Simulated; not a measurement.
# Rb2H2, r2SCAN: a self-consistent calculation at fixed positions

Program: an electronic-structure code (development build), plane waves with its own PAW datasets. The cell is a crystal's, with a point defect. It was generated, and needn't be a real material.

## Input

Lengths are in Å, energies in eV and positions fractional. Keys for the starting density, mixing and convergence are left out.

```yaml
crystal:
  lattice:
    - [-3.093752, 0.001393, 3.102696]
    - [3.103457, -0.002011, 3.1124]
    - [-0.003405, 6.217431, -0.000618]
  atoms:
    - { symbol: Rb, position: [0.978947, 0.033187, 0.003966] }
    - { symbol: H, position: [0.505104, 0.496444, 0.512716] }
    - { symbol: Rb, position: [0.982973, 0.000796, 0.498522] }
    - { symbol: H, position: [0.5178, 0.511411, 0.012843] }
kpoints:
  mp_grid: { grid: [4, 4, 3], shift: [0.0, 0.0, 0.0] }
magnetization:
  spin_polarized: false
scf:
  occupations: { method: tetrahedron }
  lower_state_search: "off"
hamiltonian:
  pseudopotentials: { kind: paw }
  xc: r2scan
basis:
  ecutwfc: 500
```

## Result

- Free energy: -6587.0155 eV per cell, -1646.7539 eV per atom (its zero depends on the PAW datasets)
- Valence electrons: 20
- k-points at the start of the run: 26
- Spin: not polarised

Electrons near each atom are the smooth valence density's integral over a sphere (radii in Å: Rb 1.40, H 0.66). The spheres may overlap, only waves up to 11 Å⁻¹ are summed, and the values aren't ionic charges.

| Atom | Electrons |
|---|---|
| Rb 1 | 7.46 |
| H 2 | 0.58 |
| Rb 3 | 7.46 |
| H 4 | 0.58 |

Long-wave Fourier components of the smooth valence density, as the integral over the cell of the density times exp(-iG·r), in electrons:

| h k l | d, Å | Re | Im |
|---|---|---|---|
| 0 0 1 | 6.217 | 0.00 | -0.25 |
| 0 1 0 | 4.395 | 9.45 | -1.20 |
| 1 0 0 | 4.381 | 9.48 | 1.57 |
| 0 1 -1 | 3.591 | -0.09 | -0.74 |
| 0 1 1 | 3.587 | -0.13 | -1.09 |
| 1 0 1 | 3.583 | 0.02 | 0.03 |
| 1 0 -1 | 3.580 | -0.04 | 0.38 |
| 0 0 2 | 3.109 | 10.5 | -0.42 |
| 1 1 0 | 3.107 | 10.4 | -0.06 |
| 1 -1 0 | 3.099 | 10.2 | 1.85 |
| 1 1 -1 | 2.780 | 0.01 | -0.67 |
| 1 1 1 | 2.780 | -0.02 | -0.94 |
| 1 -1 1 | 2.775 | -0.15 | 0.71 |
| 1 -1 -1 | 2.772 | -0.22 | 0.97 |

This state isn't known to be the ground state.
